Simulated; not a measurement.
# Mn2Pd2, LDA with spin-orbit coupling: a self-consistent calculation at fixed positions

Program: an electronic-structure code (development build), plane waves with its own PAW datasets. The cell is a known structure type with other elements put in, at an estimated volume, with no exact symmetry. It was generated, and needn't be a real material.

## Input

Lengths are in Å, energies in eV and positions fractional. Keys for the starting density, mixing and convergence are left out.

```yaml
crystal:
  lattice:
    - [5.709594, -0.008139, -0.019849]
    - [-0.004069, 2.886524, -0.010348]
    - [-0.012367, -0.012895, 3.57104]
  atoms:
    - { symbol: Mn, position: [0.963995, 0.934953, 0.962123], spin: 3.22, spin_axis: [0.94657, 0.09356, 0.30863] }
    - { symbol: Mn, position: [0.505177, 0.907792, 0.039804], spin: 3.22, spin_axis: [0.17764, 0.64748, -0.74109] }
    - { symbol: Pd, position: [0.213129, 0.484254, 0.469448] }
    - { symbol: Pd, position: [0.733176, 0.548771, 0.513955] }
kpoints:
  mp_grid: { grid: [3, 6, 5], shift: [0.5, 0.5, 0.0] }
magnetization:
  noncollinear: true
  spin_orbit: true
scf:
  occupations: { method: cold, width: 0.1784 }
hamiltonian:
  pseudopotentials: { kind: paw_fr }
  xc: lda
basis:
  ecutwfc: 420
```

## Result

The moments were held by a constraint that the input above leaves out: spin_locking {"lock_directions": true}.

- Free energy: -21374.9819 eV per cell, -5343.7455 eV per atom (its zero depends on the PAW datasets)
- Energy extrapolated to zero smearing: -21374.9807 eV per cell
- Valence electrons: 66
- k-points at the start of the run: 90
- Spin: spinor wavefunctions
- Total spin moment of the cell: about (4.6, 3.1, -1.8) μB

Electrons near each atom are the smooth valence density's integral over a sphere (radii in Å: Mn 1.40, Pd 1.40). The spheres may overlap, only waves up to 11 Å⁻¹ are summed, and the values aren't ionic charges. The spin moments are the program's own, under a smooth weight round each atom that overlaps its neighbours', so an atom can show some of a neighbour's spin and they needn't add up to the total.

| Atom | Electrons | Spin moment (x, y, z), μB |
|---|---|---|
| Mn 1 | 14.50 | 3.19, 0.33, 1.03 |
| Mn 2 | 14.42 | 0.63, 2.23, -2.55 |
| Pd 3 | 17.37 | 0.20, 0.11, -0.05 |
| Pd 4 | 17.60 | 0.24, 0.17, -0.11 |

Long-wave Fourier components of the smooth valence density, as its integral over the cell times exp(-iG·r), in electrons:

| h k l | d, Å | Re | Im |
|---|---|---|---|
| 1 0 0 | 5.710 | 1.64 | 3.75 |
| 0 0 1 | 3.571 | -3.86 | -1.49 |
| 1 0 -1 | 3.037 | 2.06 | -2.13 |
| 1 0 1 | 3.018 | -5.29 | 6.55 |
| 0 1 0 | 2.886 | -4.20 | 11.9 |
| 2 0 0 | 2.855 | -1.83 | -3.60 |
| 1 -1 0 | 2.579 | 4.29 | 4.46 |
| 1 1 0 | 2.573 | -5.79 | 0.37 |
| 0 1 -1 | 2.253 | 31.0 | 4.92 |
| 2 0 -1 | 2.237 | 32.8 | 8.13 |
| 0 1 1 | 2.237 | 30.6 | 6.87 |
| 2 0 1 | 2.222 | 29.4 | 8.93 |
| 1 1 -1 | 2.097 | 3.74 | -2.55 |
| 1 -1 1 | 2.094 | 2.76 | 6.41 |
